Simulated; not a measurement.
# Hg2Sb2O4Cl2, LDA: a self-consistent calculation at fixed positions

Program: an electronic-structure code (development build), plane waves with its own PAW datasets. The cell is a known structure type with other elements put in, then strained and with its atoms displaced. It was generated, and needn't be a real material.

## Input

Lengths are in Å, energies in eV and positions fractional. Keys for the starting density, mixing and convergence are left out.

```yaml
crystal:
  lattice:
    - [5.566193, 0.198725, 0.063082]
    - [2.565946, -6.113335, 0.148352]
    - [-0.061337, 0.103943, -5.39436]
  atoms:
    - { symbol: Hg, position: [0.383818, 0.239959, 0.737863] }
    - { symbol: Hg, position: [0.614318, 0.767184, 0.253659] }
    - { symbol: Sb, position: [0.076315, 0.835577, 0.750215] }
    - { symbol: Sb, position: [0.918639, 0.15044, 0.244525] }
    - { symbol: O, position: [0.219128, 0.999024, 0.993483] }
    - { symbol: O, position: [0.78384, 0.000648, 0.497716] }
    - { symbol: O, position: [0.767655, 0.0064, 0.998658] }
    - { symbol: O, position: [0.217133, 0.996267, 0.505071] }
    - { symbol: Cl, position: [0.750474, 0.509202, 0.747269] }
    - { symbol: Cl, position: [0.249931, 0.48362, 0.249057] }
kpoints:
  mp_grid: { grid: [4, 3, 4], shift: [0.0, 0.5, 0.5] }
magnetization:
  spin_polarized: false
scf:
  occupations: { method: fermi_dirac, width: 0.0356 }
  lower_state_search: "off"
hamiltonian:
  pseudopotentials: { kind: paw }
  xc: lda
basis:
  ecutwfc: 420
```

## Result

- Free energy: -44022.8486 eV per cell, -4402.2849 eV per atom (its zero depends on the PAW datasets)
- Energy extrapolated to zero smearing: -44022.8478 eV per cell
- Valence electrons: 108
- k-points at the start of the run: 24
- Spin: not polarised

Electrons near each atom are the smooth valence density's integral over a sphere (radii in Å: Hg 1.40, Sb 1.40, O 0.95, Cl 1.28). The spheres may overlap, only waves up to 11 Å⁻¹ are summed, and the values aren't ionic charges.

| Atom | Electrons |
|---|---|
| Hg 1 | 18.25 |
| Hg 2 | 18.26 |
| Sb 3 | 13.31 |
| Sb 4 | 13.42 |
| O 5 | 5.65 |
| O 6 | 5.64 |
| O 7 | 5.67 |
| O 8 | 5.61 |
| Cl 9 | 6.06 |
| Cl 10 | 6.06 |

Long-wave Fourier components of the smooth valence density, as its integral over the cell times exp(-iG·r), in electrons:

| h k l | d, Å | Re | Im |
|---|---|---|---|
| 0 1 0 | 6.197 | 27.6 | 0.17 |
| 0 0 1 | 5.390 | -1.30 | 0.32 |
| 1 0 0 | 5.209 | 0.02 | 0.25 |
| 1 1 0 | 4.939 | 0.24 | 1.63 |
| 0 1 -1 | 4.149 | -11.2 | 1.38 |
| 0 1 1 | 3.990 | 11.4 | -0.89 |
| 1 0 -1 | 3.758 | -19.5 | 0.28 |
| 1 0 1 | 3.733 | 21.1 | 1.02 |
| 1 1 -1 | 3.712 | 21.2 | -0.59 |
| 1 1 1 | 3.575 | -19.1 | -0.51 |
| 1 -1 0 | 3.434 | 21.6 | 0.47 |
| 1 2 0 | 3.208 | 23.0 | -0.42 |
| 0 2 0 | 3.099 | -7.07 | 0.69 |
| 1 -1 1 | 2.920 | 42.4 | 0.90 |

This state isn't known to be the ground state.
